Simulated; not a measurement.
# Tl2Sm4, PBE +U: a self-consistent calculation at fixed positions

Program: an electronic-structure code (development build), plane waves with its own PAW datasets. The cell matches entry 1541073 of the Crystallography Open Database, at 0.980 times its volume per atom.

## Input

Lengths are in Å, energies in eV and positions fractional. Keys for the starting density, mixing and convergence are left out.

```yaml
crystal:
  lattice:
    - [5.40906483, 0.0, 0.0]
    - [-2.70453242, 4.68438922, 0.0]
    - [0.0, 0.0, 6.73326748]
  atoms:
    - { symbol: Tl, position: [0.3333, 0.6667, 0.25] }
    - { symbol: Tl, position: [0.6666, 0.3333, 0.75] }
    - { symbol: Sm, position: [0.3333, 0.6667, 0.75], spin: 5.0 }
    - { symbol: Sm, position: [0.6666, 0.3333, 0.25], spin: 5.0 }
    - { symbol: Sm, position: [0.0, 0.0, 0.0], spin: 5.0 }
    - { symbol: Sm, position: [0.0, 0.0, 0.5], spin: 5.0 }
kpoints:
  mp_grid: { grid: [4, 4, 3], shift: [0.0, 0.0, 0.5] }
magnetization:
  spin_polarized: true
scf:
  occupations: { method: gaussian, width: 0.1344 }
hamiltonian:
  pseudopotentials: { kind: paw }
  xc: pbe
  hubbard:
    projectors: all-electron-ortho-atomic
    sites: [{ species: Sm, l: f, u_eff: 4.76 }]
basis:
  ecutwfc: 420
```

## Result

- Free energy: -55865.2553 eV per cell, -9310.8759 eV per atom (its zero depends on the PAW datasets)
- Energy extrapolated to zero smearing: -55865.2273 eV per cell
- Valence electrons: 90
- k-points at the start of the run: 26 (the crystal's symmetry wasn't imposed)
- Spin: collinear
- Total spin moment of the cell: about 25.0 μB

Electrons near each atom are the smooth valence density's integral over a sphere (radii in Å: Tl 1.40, Sm 1.40). The spheres may overlap, only waves up to 11 Å⁻¹ are summed, and the values aren't ionic charges. The spin moments are the program's own, from other spheres that don't overlap.

| Atom | Electrons | Spin moment, μB |
|---|---|---|
| Tl 1 | 11.47 | 0.02 |
| Tl 2 | 11.47 | 0.02 |
| Sm 3 | 13.92 | 5.90 |
| Sm 4 | 13.92 | 5.90 |
| Sm 5 | 13.89 | 6.02 |
| Sm 6 | 13.89 | 6.02 |

Long-wave Fourier components of the smooth valence density, as its integral over the cell times exp(-iG·r), in electrons:

| h k l | d, Å | Re | Im |
|---|---|---|---|
| 0 1 0 | 4.684 | 2.15 | 0.00 |
| 1 -1 0 | 4.684 | 2.14 | -0.01 |
| 1 0 0 | 4.684 | 2.14 | -0.01 |
| 0 1 1 | 3.845 | -3.52 | 0.00 |
| 0 1 -1 | 3.845 | 3.52 | 0.00 |
| 1 -1 1 | 3.845 | -3.51 | 0.00 |
| 1 -1 -1 | 3.845 | 3.51 | 0.00 |
| 1 0 1 | 3.845 | 3.51 | 0.00 |
| 1 0 -1 | 3.845 | -3.51 | 0.00 |
| 0 0 2 | 3.367 | -15.6 | 0.00 |
| 0 1 2 | 2.734 | 30.2 | 0.00 |
| 0 1 -2 | 2.734 | 30.2 | 0.00 |
| 1 -1 2 | 2.734 | 30.2 | -0.01 |
| 1 -1 -2 | 2.734 | 30.2 | -0.01 |

This state isn't known to be the ground state. An open f shell has many self-consistent states, and a run often ends in a higher one.
